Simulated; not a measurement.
# K2CaC2O6, PBE: a self-consistent calculation at fixed positions

Program: an electronic-structure code (development build), plane waves with its own PAW datasets. The cell is strained, with displaced atoms. It was generated, and needn't be a real material.

## Input

Lengths are in Å, energies in eV and positions fractional. Keys for the starting density, mixing and convergence are left out.

```yaml
crystal:
  lattice:
    - [5.43511, -0.169918, -0.207191]
    - [-2.864708, 4.939299, 0.17077]
    - [-2.999425, 1.790229, 6.225013]
  atoms:
    - { symbol: K, position: [0.22301, 0.774948, 0.64137] }
    - { symbol: K, position: [0.7639, 0.190498, 0.35925] }
    - { symbol: Ca, position: [0.991898, 0.980889, 0.996337] }
    - { symbol: C, position: [0.589585, 0.404801, 0.74521] }
    - { symbol: C, position: [0.417225, 0.595688, 0.231679] }
    - { symbol: O, position: [0.706252, 0.266347, 0.757464] }
    - { symbol: O, position: [0.736624, 0.682916, 0.760726] }
    - { symbol: O, position: [0.331819, 0.309522, 0.740245] }
    - { symbol: O, position: [0.301958, 0.754812, 0.254016] }
    - { symbol: O, position: [0.67373, 0.734122, 0.227349] }
    - { symbol: O, position: [0.251394, 0.321082, 0.240454] }
kpoints:
  mp_grid: { grid: [4, 4, 3], shift: [0.5, 0.0, 0.0] }
magnetization:
  spin_polarized: false
scf:
  occupations: { method: fermi_dirac }
  lower_state_search: "off"
hamiltonian:
  pseudopotentials: { kind: paw }
  xc: pbe
basis:
  ecutwfc: 420
```

## Result

- Free energy: -8804.5188 eV per cell, -800.4108 eV per atom (its zero depends on the PAW datasets)
- Energy extrapolated to zero smearing: -8804.5188 eV per cell
- Valence electrons: 72
- k-points at the start of the run: 24
- Spin: not polarised

Electrons near each atom are the smooth valence density's integral over a sphere (radii in Å: K 1.40, Ca 1.40, C 1.06, O 0.95). The spheres may overlap, only waves up to 11 Å⁻¹ are summed, and the values aren't ionic charges.

| Atom | Electrons |
|---|---|
| K 1 | 7.85 |
| K 2 | 7.86 |
| Ca 3 | 8.46 |
| C 4 | 6.41 |
| C 5 | 5.76 |
| O 6 | 6.09 |
| O 7 | 5.85 |
| O 8 | 6.11 |
| O 9 | 5.79 |
| O 10 | 6.10 |
| O 11 | 5.88 |

Long-wave Fourier components of the smooth valence density, as its integral over the cell times exp(-iG·r), in electrons:

| h k l | d, Å | Re | Im |
|---|---|---|---|
| 0 0 1 | 6.084 | 0.29 | 0.30 |
| 1 -1 -1 | 4.786 | -3.34 | -1.19 |
| 0 1 0 | 4.656 | -1.30 | 1.78 |
| 1 0 0 | 4.417 | -4.51 | 0.64 |
| 0 1 1 | 4.324 | 8.92 | -1.33 |
| 1 0 -1 | 4.205 | 9.89 | 1.18 |
| 1 -1 0 | 4.151 | 7.27 | 1.56 |
| 1 -1 -2 | 3.465 | 0.42 | 0.61 |
| 0 1 -1 | 3.282 | -0.50 | 3.93 |
| 1 0 1 | 3.162 | 0.62 | 1.55 |
| 0 0 2 | 3.042 | -27.6 | -1.45 |
| 0 1 2 | 2.951 | 23.8 | 2.37 |
| 1 0 -2 | 2.938 | 26.3 | -0.73 |
| 1 -2 -1 | 2.851 | 12.4 | -3.41 |

This state isn't known to be the ground state.
